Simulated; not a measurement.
# Cd2H4O4, a composed functional: a self-consistent calculation at fixed positions

Program: an electronic-structure code (development build), plane waves with its own PAW datasets. The cell is strained, with displaced atoms. It was generated, and needn't be a real material.

## Input

Lengths are in Å, energies in eV and positions fractional. Keys for the starting density, mixing and convergence are left out.

```yaml
crystal:
  lattice:
    - [-0.106916, 0.080816, 3.396804]
    - [5.443495, 0.158842, -0.03351]
    - [2.811637, 5.170592, 1.806848]
  atoms:
    - { symbol: Cd, position: [0.822056, 0.825821, 0.324065] }
    - { symbol: Cd, position: [0.129552, 0.15927, 0.698647] }
    - { symbol: H, position: [0.153612, 0.667773, 0.678522] }
    - { symbol: H, position: [0.834578, 0.358529, 0.327527] }
    - { symbol: H, position: [0.830166, 0.495311, 0.008471] }
    - { symbol: O, position: [0.460976, 0.111915, 0.992216] }
    - { symbol: O, position: [0.243578, 0.60697, 0.551503] }
    - { symbol: O, position: [0.796758, 0.152077, 0.442408] }
    - { symbol: H, position: [0.260202, 0.674629, 0.993457] }
    - { symbol: O, position: [0.958997, 0.690995, 0.989458] }
kpoints:
  mp_grid: { grid: [6, 4, 4], shift: [0.5, 0.5, 0.0] }
magnetization:
  spin_polarized: false
scf:
  occupations: { method: fermi_dirac, width: 0.0163 }
  lower_state_search: "off"
hamiltonian:
  pseudopotentials: { kind: paw }
  xc:
    exchange: { pbe: { weight: 1.0, kappa: 0.465, mu: 0.2033 } }
    correlation: pbe
basis:
  ecutwfc: 420
```

## Result

- Free energy: -18781.5852 eV per cell, -1878.1585 eV per atom (its zero depends on the PAW datasets)
- Energy extrapolated to zero smearing: -18781.5852 eV per cell
- Valence electrons: 68
- k-points at the start of the run: 48
- Spin: not polarised

Electrons near each atom are the smooth valence density's integral over a sphere (radii in Å: Cd 1.40, H 0.66, O 0.95). The spheres may overlap, only waves up to 11 Å⁻¹ are summed, and the values aren't ionic charges.

| Atom | Electrons |
|---|---|
| Cd 1 | 18.98 |
| Cd 2 | 18.89 |
| H 3 | 1.08 |
| H 4 | 1.05 |
| H 5 | 0.79 |
| O 6 | 5.50 |
| O 7 | 5.92 |
| O 8 | 5.82 |
| H 9 | 0.87 |
| O 10 | 5.88 |

Long-wave Fourier components of the smooth valence density, as its integral over the cell times exp(-iG·r), in electrons:

| h k l | d, Å | Re | Im |
|---|---|---|---|
| 0 0 1 | 5.040 | -11.6 | 1.36 |
| 0 1 1 | 4.905 | 19.3 | 0.11 |
| 0 1 0 | 4.668 | 16.0 | 1.65 |
| 1 0 1 | 3.265 | 17.7 | 1.07 |
| 1 0 0 | 3.168 | 17.9 | 2.16 |
| 0 1 2 | 2.936 | -20.5 | 7.39 |
| 1 -1 0 | 2.931 | 15.9 | 1.31 |
| 1 1 1 | 2.828 | 11.1 | 3.06 |
| 0 1 -1 | 2.785 | -20.1 | 1.16 |
| 0 2 1 | 2.716 | 24.3 | 1.51 |
| 1 1 2 | 2.546 | -8.14 | 8.25 |
| 1 -1 1 | 2.546 | -8.56 | -13.4 |
| 1 -1 -1 | 2.521 | -5.83 | -14.0 |
| 0 0 2 | 2.520 | -2.38 | 3.48 |

This state isn't known to be the ground state.
